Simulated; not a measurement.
# Ag4Eu2Si4, PBE +U: a self-consistent calculation at fixed positions

Program: an electronic-structure code (development build), plane waves with its own PAW datasets. The cell matches entry 2310072 of the Crystallography Open Database, at 1.004 times its volume per atom.

## Input

Lengths are in Å, energies in eV and positions fractional. Keys for the starting density, mixing and convergence are left out.

```yaml
crystal:
  lattice:
    - [0.0, 4.17501073, 0.0]
    - [2.08750536, -2.08750536, 5.57669299]
    - [-4.17501073, 0.0, 11.15338598]
  atoms:
    - { symbol: Ag, position: [0.125, 0.25, 0.625], spin: 0.0 }
    - { symbol: Ag, position: [0.625, 0.25, 0.125], spin: 0.0 }
    - { symbol: Ag, position: [0.375, 0.75, 0.875], spin: 0.0 }
    - { symbol: Ag, position: [0.875, 0.75, 0.375], spin: 0.0 }
    - { symbol: Eu, position: [0.0, 0.0, 0.0], spin: 7.0 }
    - { symbol: Eu, position: [0.5, 0.0, 0.5], spin: -7.0 }
    - { symbol: Si, position: [0.189, 0.378, 0.189], spin: 0.0 }
    - { symbol: Si, position: [0.689, 0.378, 0.689], spin: 0.0 }
    - { symbol: Si, position: [0.311, 0.622, 0.311], spin: 0.0 }
    - { symbol: Si, position: [0.811, 0.622, 0.811], spin: 0.0 }
kpoints:
  mp_grid: { grid: [5, 5, 3], shift: [0.0, 0.5, 0.0] }
magnetization:
  spin_polarized: true
scf:
  occupations: { method: methfessel_paxton, width: 0.017 }
hamiltonian:
  pseudopotentials: { kind: paw }
  xc: pbe
  hubbard:
    projectors: all-electron-ortho-atomic
    sites: [{ species: Eu, l: f, u_eff: 3.4 }]
basis:
  ecutwfc: 420
```

## Result

- Free energy: -50440.4054 eV per cell, -5044.0405 eV per atom (its zero depends on the PAW datasets)
- Energy extrapolated to zero smearing: -50440.4054 eV per cell
- Valence electrons: 126
- k-points at the start of the run: 24
- Spin: collinear
- Total spin moment of the cell: about 0.0 μB

Electrons near each atom are the smooth valence density's integral over a sphere (radii in Å: Ag 1.40, Eu 1.40, Si 1.40). The spheres may overlap, only waves up to 11 Å⁻¹ are summed, and the values aren't ionic charges. The spin moments are the program's own, from other spheres that don't overlap.

| Atom | Electrons | Spin moment, μB |
|---|---|---|
| Ag 1 | 18.32 | 0.00 |
| Ag 2 | 18.32 | 0.00 |
| Ag 3 | 18.32 | 0.00 |
| Ag 4 | 18.32 | 0.00 |
| Eu 5 | 14.84 | 6.84 |
| Eu 6 | 14.84 | -6.84 |
| Si 7 | 3.39 | 0.00 |
| Si 8 | 3.39 | 0.00 |
| Si 9 | 3.39 | 0.00 |
| Si 10 | 3.39 | 0.00 |

Long-wave Fourier components of the smooth valence density, as the integral over the cell of the density times exp(-iG·r), in electrons:

| h k l | d, Å | Re | Im |
|---|---|---|---|
| 0 1 2 | 5.577 | -38.2 | 0.00 |
| 1 0 1 | 3.910 | 18.2 | 0.00 |
| 1 -1 -1 | 3.910 | 18.2 | 0.00 |
| 0 0 2 | 3.910 | 18.2 | 0.00 |
| 0 1 0 | 3.910 | 18.2 | 0.00 |
| 1 0 -1 | 2.952 | -26.7 | 0.00 |
| 1 -1 1 | 2.952 | -26.7 | 0.00 |
| 0 2 4 | 2.788 | 62.3 | 0.00 |
| 1 1 3 | 2.776 | 20.3 | 0.00 |
| 1 -2 -3 | 2.776 | 20.3 | 0.00 |
| 0 1 4 | 2.776 | 20.3 | 0.00 |
| 0 2 2 | 2.776 | 20.3 | 0.00 |
| 1 0 3 | 2.609 | 62.1 | 0.00 |
| 1 -1 -3 | 2.609 | 62.1 | 0.00 |

This state isn't known to be the ground state.
